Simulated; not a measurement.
# Li3As, PBE: a self-consistent calculation at fixed positions

Program: an electronic-structure code (development build), plane waves with its own PAW datasets. The cell is a known structure type with other elements put in, at an estimated volume. It was generated, and needn't be a real material.

## Input

Lengths are in Å, energies in eV and positions fractional. Keys for the starting density, mixing and convergence are left out.

```yaml
crystal:
  lattice:
    - [0.0, 3.195116, 3.195116]
    - [3.195116, 0.0, 3.195116]
    - [3.195116, 3.195116, 0.0]
  atoms:
    - { symbol: Li, position: [0.5, 0.5, 0.5] }
    - { symbol: Li, position: [0.25, 0.25, 0.25] }
    - { symbol: Li, position: [0.75, 0.75, 0.75] }
    - { symbol: As, position: [0.0, 0.0, 0.0] }
kpoints:
  mp_grid: { grid: [5, 5, 5], shift: [0.0, 0.0, 0.0] }
magnetization:
  spin_polarized: false
scf:
  occupations: { method: fermi_dirac }
  lower_state_search: "off"
hamiltonian:
  pseudopotentials: { kind: paw }
  xc: pbe
basis:
  ecutwfc: 420
```

## Result

- Free energy: -5472.8791 eV per cell, -1368.2198 eV per atom (its zero depends on the PAW datasets)
- Energy extrapolated to zero smearing: -5472.8790 eV per cell
- Valence electrons: 24
- k-points at the start of the run: 10
- Spin: not polarised

Electrons near each atom are the smooth valence density's integral over a sphere (radii in Å: Li 1.40, As 1.40). The spheres may overlap, only waves up to 11 Å⁻¹ are summed, and the values aren't ionic charges.

| Atom | Electrons |
|---|---|
| Li 1 | 2.50 |
| Li 2 | 2.71 |
| Li 3 | 2.71 |
| As 4 | 14.02 |

Long-wave Fourier components of the smooth valence density, as the integral over the cell of the density times exp(-iG·r), in electrons:

| h k l | d, Å | Re | Im |
|---|---|---|---|
| 0 1 0 | 3.689 | 9.43 | 0.00 |
| 1 0 0 | 3.689 | 9.43 | 0.00 |
| 1 1 1 | 3.689 | 9.43 | 0.00 |
| 0 0 1 | 3.689 | 9.43 | 0.00 |
| 0 1 1 | 3.195 | 8.55 | 0.00 |
| 1 0 1 | 3.195 | 8.55 | 0.00 |
| 1 1 0 | 3.195 | 8.55 | 0.00 |
| 1 -1 0 | 2.259 | 12.7 | 0.00 |
| 0 1 -1 | 2.259 | 12.7 | 0.00 |
| 1 0 -1 | 2.259 | 12.7 | 0.00 |
| 1 2 1 | 2.259 | 12.7 | 0.00 |
| 2 1 1 | 2.259 | 12.7 | 0.00 |
| 1 1 2 | 2.259 | 12.7 | 0.00 |
| 1 2 2 | 1.927 | 5.32 | 0.00 |

This state isn't known to be the ground state.
